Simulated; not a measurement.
# Se2LaCs, r2SCAN: a self-consistent calculation at fixed positions

Program: an electronic-structure code (development build), plane waves with its own PAW datasets. The cell is a known structure type with other elements put in, then strained and with its atoms displaced. It was generated, and needn't be a real material.

## Input

Lengths are in Å, energies in eV and positions fractional. Keys for the starting density, mixing and convergence are left out.

```yaml
crystal:
  lattice:
    - [4.560783, -0.081133, 0.099324]
    - [-2.350654, 3.871642, -0.148518]
    - [0.223988, -2.757635, 7.822736]
  atoms:
    - { symbol: Se, position: [0.246872, 0.534427, 0.730323] }
    - { symbol: Se, position: [0.767472, 0.520441, 0.315332] }
    - { symbol: La, position: [0.475051, 0.025837, 0.501356] }
    - { symbol: Cs, position: [0.924363, 0.961102, 0.014995] }
kpoints:
  mp_grid: { grid: [5, 5, 3], shift: [0.5, 0.5, 0.0] }
magnetization:
  spin_polarized: false
scf:
  occupations: { method: fermi_dirac, width: 0.1336 }
  lower_state_search: "off"
hamiltonian:
  pseudopotentials: { kind: paw }
  xc: r2scan
basis:
  ecutwfc: 500
```

## Result

- Free energy: -22914.6692 eV per cell, -5728.6673 eV per atom (its zero depends on the PAW datasets)
- Energy extrapolated to zero smearing: -22914.6692 eV per cell
- Valence electrons: 52
- k-points at the start of the run: 38
- Spin: not polarised

Electrons near each atom are the smooth valence density's integral over a sphere (radii in Å: Se 1.40, La 1.40, Cs 1.40). The spheres may overlap, only waves up to 11 Å⁻¹ are summed, and the values aren't ionic charges.

| Atom | Electrons |
|---|---|
| Se 1 | 15.11 |
| Se 2 | 15.20 |
| La 3 | 8.13 |
| Cs 4 | 6.74 |

Long-wave Fourier components of the smooth valence density, as its integral over the cell times exp(-iG·r), in electrons:

| h k l | d, Å | Re | Im |
|---|---|---|---|
| 0 0 1 | 7.744 | -9.61 | 0.58 |
| 1 -1 0 | 3.877 | -3.67 | -1.10 |
| 0 0 2 | 3.872 | -10.8 | 5.22 |
| 1 -1 1 | 3.837 | -13.8 | 2.70 |
| 1 0 0 | 3.811 | 0.15 | 1.09 |
| 0 1 -1 | 3.806 | 6.47 | 2.09 |
| 1 0 -1 | 3.648 | -15.3 | 0.77 |
| 0 1 0 | 3.580 | -15.0 | 4.31 |
| 0 1 -2 | 3.272 | 27.0 | 3.07 |
| 1 0 1 | 3.229 | 29.0 | -2.17 |
| 1 -1 -1 | 3.186 | 29.1 | 8.51 |
| 1 -1 2 | 3.121 | 12.5 | -3.31 |
| 1 0 -2 | 2.951 | 7.98 | 3.45 |
| 0 1 1 | 2.882 | 3.55 | -0.42 |

This state isn't known to be the ground state.
